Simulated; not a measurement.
# C2Br2O4Re2, r2SCAN with spin-orbit coupling: a self-consistent calculation at fixed positions

Program: an electronic-structure code (development build), plane waves with its own PAW datasets. The cell is a known structure type with other elements put in, then strained and with its atoms displaced. It was generated, and needn't be a real material.

## Input

Lengths are in Å, energies in eV and positions fractional. Keys for the starting density, mixing and convergence are left out.

```yaml
crystal:
  lattice:
    - [2.770859, 2.731131, -0.003915]
    - [2.76891, -2.729158, -0.000253]
    - [0.807658, 0.006137, -8.734227]
  atoms:
    - { symbol: C, position: [0.628631, 0.362146, 0.502673] }
    - { symbol: C, position: [0.373054, 0.624722, 0.502423] }
    - { symbol: Br, position: [0.269141, 0.27467, 0.87766] }
    - { symbol: Br, position: [0.724798, 0.728732, 0.122732] }
    - { symbol: O, position: [0.789838, 0.33276, 0.608996] }
    - { symbol: O, position: [0.675822, 0.21805, 0.389077] }
    - { symbol: O, position: [0.214015, 0.677307, 0.388127] }
    - { symbol: O, position: [0.337165, 0.784798, 0.613128] }
    - { symbol: Re, position: [0.777833, 0.777752, 0.779523] }
    - { symbol: Re, position: [0.231765, 0.231492, 0.222245] }
kpoints:
  mp_grid: { grid: [5, 5, 2], shift: [0.0, 0.0, 0.5] }
magnetization:
  noncollinear: true
  spin_orbit: true
scf:
  occupations: { method: fermi_dirac }
hamiltonian:
  pseudopotentials: { kind: paw_fr }
  xc: r2scan
basis:
  ecutwfc: 500
```

## Result

- Free energy: -30054.8945 eV per cell, -3005.4894 eV per atom (its zero depends on the PAW datasets)
- Energy extrapolated to zero smearing: -30054.7567 eV per cell
- Valence electrons: 76
- k-points at the start of the run: 25
- Spin: spinor wavefunctions, with every site's spin moment under 0.01 μB

Electrons near each atom are the smooth valence density's integral over a sphere (radii in Å: C 1.06, Br 1.40, O 0.95, Re 1.40). The spheres may overlap, only waves up to 11 Å⁻¹ are summed, and the values aren't ionic charges.

| Atom | Electrons |
|---|---|
| C 1 | 6.71 |
| C 2 | 6.36 |
| Br 3 | 6.12 |
| Br 4 | 6.12 |
| O 5 | 6.18 |
| O 6 | 6.14 |
| O 7 | 6.06 |
| O 8 | 6.12 |
| Re 9 | 13.13 |
| Re 10 | 13.12 |

Long-wave Fourier components of the smooth valence density, as its integral over the cell times exp(-iG·r), in electrons:

| h k l | d, Å | Re | Im |
|---|---|---|---|
| 0 0 1 | 8.734 | -11.1 | 0.06 |
| 0 0 2 | 4.367 | -10.9 | 0.08 |
| 1 0 0 | 3.882 | -4.47 | 0.09 |
| 0 1 0 | 3.879 | -4.53 | -0.11 |
| 1 0 1 | 3.638 | -9.16 | 0.27 |
| 0 1 1 | 3.633 | -9.22 | 0.61 |
| 0 1 -1 | 3.464 | 18.9 | -0.10 |
| 1 0 -1 | 3.463 | 18.8 | -0.57 |
| 1 0 2 | 3.002 | -4.90 | 1.04 |
| 0 1 2 | 2.998 | -4.98 | 0.13 |
| 0 0 3 | 2.911 | -7.22 | 0.37 |
| 0 1 -2 | 2.812 | -5.58 | -0.62 |
| 1 0 -2 | 2.810 | -5.46 | -0.20 |
| 1 1 0 | 2.758 | -2.33 | 0.36 |

A later search on this cell and these settings reached a lower state, so the state above isn't the ground state.
